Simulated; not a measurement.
# Si2Mg4O8, r2SCAN: a self-consistent calculation at fixed positions

Program: an electronic-structure code (development build), plane waves with its own PAW datasets. The cell matches entry 9000274 of the Crystallography Open Database, at 1.044 times its volume per atom.

## Input

Lengths are in Å, energies in eV and positions fractional. Keys for the starting density, mixing and convergence are left out.

```yaml
crystal:
  lattice:
    - [5.05160068, 0.0, 0.0]
    - [0.0, 8.97724217, 0.0]
    - [0.0, 0.0, 2.78953853]
  atoms:
    - { symbol: Si, position: [0.0, 0.0, 0.0] }
    - { symbol: Si, position: [0.5, 0.5, 0.0] }
    - { symbol: Mg, position: [0.0819, 0.3329, 0.5] }
    - { symbol: Mg, position: [0.9181, 0.6671, 0.5] }
    - { symbol: Mg, position: [0.5819, 0.1671, 0.5] }
    - { symbol: Mg, position: [0.4181, 0.8329, 0.5] }
    - { symbol: O, position: [0.2164, 0.0448, 0.5] }
    - { symbol: O, position: [0.7836, 0.9552, 0.5] }
    - { symbol: O, position: [0.7164, 0.4552, 0.5] }
    - { symbol: O, position: [0.2836, 0.5448, 0.5] }
    - { symbol: O, position: [0.3925, 0.3087, 0.0] }
    - { symbol: O, position: [0.6075, 0.6913, 0.0] }
    - { symbol: O, position: [0.8925, 0.1913, 0.0] }
    - { symbol: O, position: [0.1075, 0.8087, 0.0] }
kpoints:
  mp_grid: { grid: [4, 2, 6], shift: [0.0, 0.5, 0.0] }
magnetization:
  spin_polarized: false
scf:
  occupations: { method: fermi_dirac }
  lower_state_search: "off"
hamiltonian:
  pseudopotentials: { kind: paw }
  xc: r2scan
basis:
  ecutwfc: 500
```

## Result

- Free energy: -13551.3543 eV per cell, -967.9539 eV per atom (its zero depends on the PAW datasets)
- Energy extrapolated to zero smearing: -13551.3543 eV per cell
- Valence electrons: 96
- k-points at the start of the run: 12
- Spin: not polarised

Electrons near each atom are the smooth valence density's integral over a sphere (radii in Å: Si 1.40, Mg 1.40, O 0.95). The spheres may overlap, only waves up to 11 Å⁻¹ are summed, and the values aren't ionic charges.

| Atom | Electrons |
|---|---|
| Si 1 | 6.00 |
| Si 2 | 6.00 |
| Mg 3 | 9.56 |
| Mg 4 | 9.56 |
| Mg 5 | 9.56 |
| Mg 6 | 9.56 |
| O 7 | 5.92 |
| O 8 | 5.92 |
| O 9 | 5.92 |
| O 10 | 5.92 |
| O 11 | 5.90 |
| O 12 | 5.90 |
| O 13 | 5.90 |
| O 14 | 5.90 |

Long-wave Fourier components of the smooth valence density, as the integral over the cell of the density times exp(-iG·r), in electrons:

| h k l | d, Å | Re | Im |
|---|---|---|---|
| 0 2 0 | 4.489 | -10.6 | 0.00 |
| 1 1 0 | 4.402 | 0.28 | 0.00 |
| 1 -1 0 | 4.402 | 0.28 | 0.00 |
| 1 2 0 | 3.355 | 10.8 | 0.00 |
| 1 -2 0 | 3.355 | -10.8 | 0.00 |
| 0 0 1 | 2.789 | -26.3 | 0.00 |
| 1 3 0 | 2.575 | 14.9 | 0.00 |
| 1 -3 0 | 2.575 | 14.9 | 0.00 |
| 2 0 0 | 2.526 | 3.12 | 0.00 |
| 2 1 0 | 2.431 | -6.69 | 0.00 |
| 2 -1 0 | 2.431 | 6.69 | 0.00 |
| 0 2 1 | 2.369 | -10.7 | 0.00 |
| 0 2 -1 | 2.369 | -10.7 | 0.00 |
| 1 1 1 | 2.356 | 13.0 | 0.00 |

This state isn't known to be the ground state.
